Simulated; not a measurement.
# NiCl2, a composed functional: a self-consistent calculation at fixed positions

Program: an electronic-structure code (development build), plane waves with its own PAW datasets. The cell is a known structure type with other elements put in, then strained and with its atoms displaced. It was generated, and needn't be a real material.

## Input

Lengths are in Å, energies in eV and positions fractional. Keys for the starting density, mixing and convergence are left out.

```yaml
crystal:
  lattice:
    - [1.734585, 3.039385, -0.014119]
    - [-1.695164, 3.016625, -0.002989]
    - [-0.018418, -0.016345, 5.732134]
  atoms:
    - { symbol: Ni, position: [0.995544, 0.988732, 0.982177], spin: 2.0 }
    - { symbol: Cl, position: [0.313966, 0.351655, 0.252479] }
    - { symbol: Cl, position: [0.805633, 0.498204, 0.732243] }
kpoints:
  mp_grid: { grid: [4, 4, 2], shift: [0, 0, 0] }
magnetization:
  spin_polarized: true
scf:
  occupations: { method: fermi_dirac }
hamiltonian:
  pseudopotentials: { kind: paw }
  xc: { preset: r2scan0, exx: 0.205 }
basis:
  ecutwfc: 500
```

## Result

The hybrid ran on the mesh above. Its free energy and density were then corrected to a 6×6×3 mesh, by adding the change that an r2SCAN run showed between the two meshes.

- Free energy: -8013.2465 eV per cell, -2671.0822 eV per atom (its zero depends on the PAW datasets)
- Valence electrons: 32
- k-points at the start of the run: 20
- Spin: collinear
- Total spin moment of the cell: about 2.0 μB

Electrons near each atom are the smooth valence density's integral over a sphere (radii in Å: Ni 1.38, Cl 1.28). The spheres may overlap, only waves up to 11 Å⁻¹ are summed, and the values aren't ionic charges. The spin moments are the program's own, from other spheres that don't overlap.

| Atom | Electrons | Spin moment, μB |
|---|---|---|
| Ni 1 | 17.17 | 1.69 |
| Cl 2 | 6.24 | 0.12 |
| Cl 3 | 6.35 | 0.09 |

Long-wave Fourier components of the smooth valence density, as its integral over the cell times exp(-iG·r), in electrons:

| h k l | d, Å | Re | Im |
|---|---|---|---|
| 0 0 1 | 5.732 | 15.4 | 1.77 |
| 1 1 0 | 3.028 | 10.4 | 1.02 |
| 1 0 0 | 3.001 | 13.2 | 0.45 |
| 0 1 0 | 2.967 | 7.75 | -1.92 |
| 0 0 2 | 2.866 | 6.30 | 2.30 |
| 1 1 -1 | 2.683 | 7.49 | -0.42 |
| 1 1 1 | 2.671 | 17.7 | 3.43 |
| 1 0 -1 | 2.668 | 17.9 | -3.43 |
| 1 0 1 | 2.650 | 7.10 | 3.64 |
| 0 1 1 | 2.638 | 10.4 | 1.12 |
| 0 1 -1 | 2.632 | 15.0 | 0.61 |
| 1 1 -2 | 2.087 | 12.4 | -1.35 |
| 1 0 -2 | 2.081 | 10.5 | -2.04 |
| 1 1 2 | 2.076 | 11.3 | 3.65 |

This state isn't known to be the ground state.
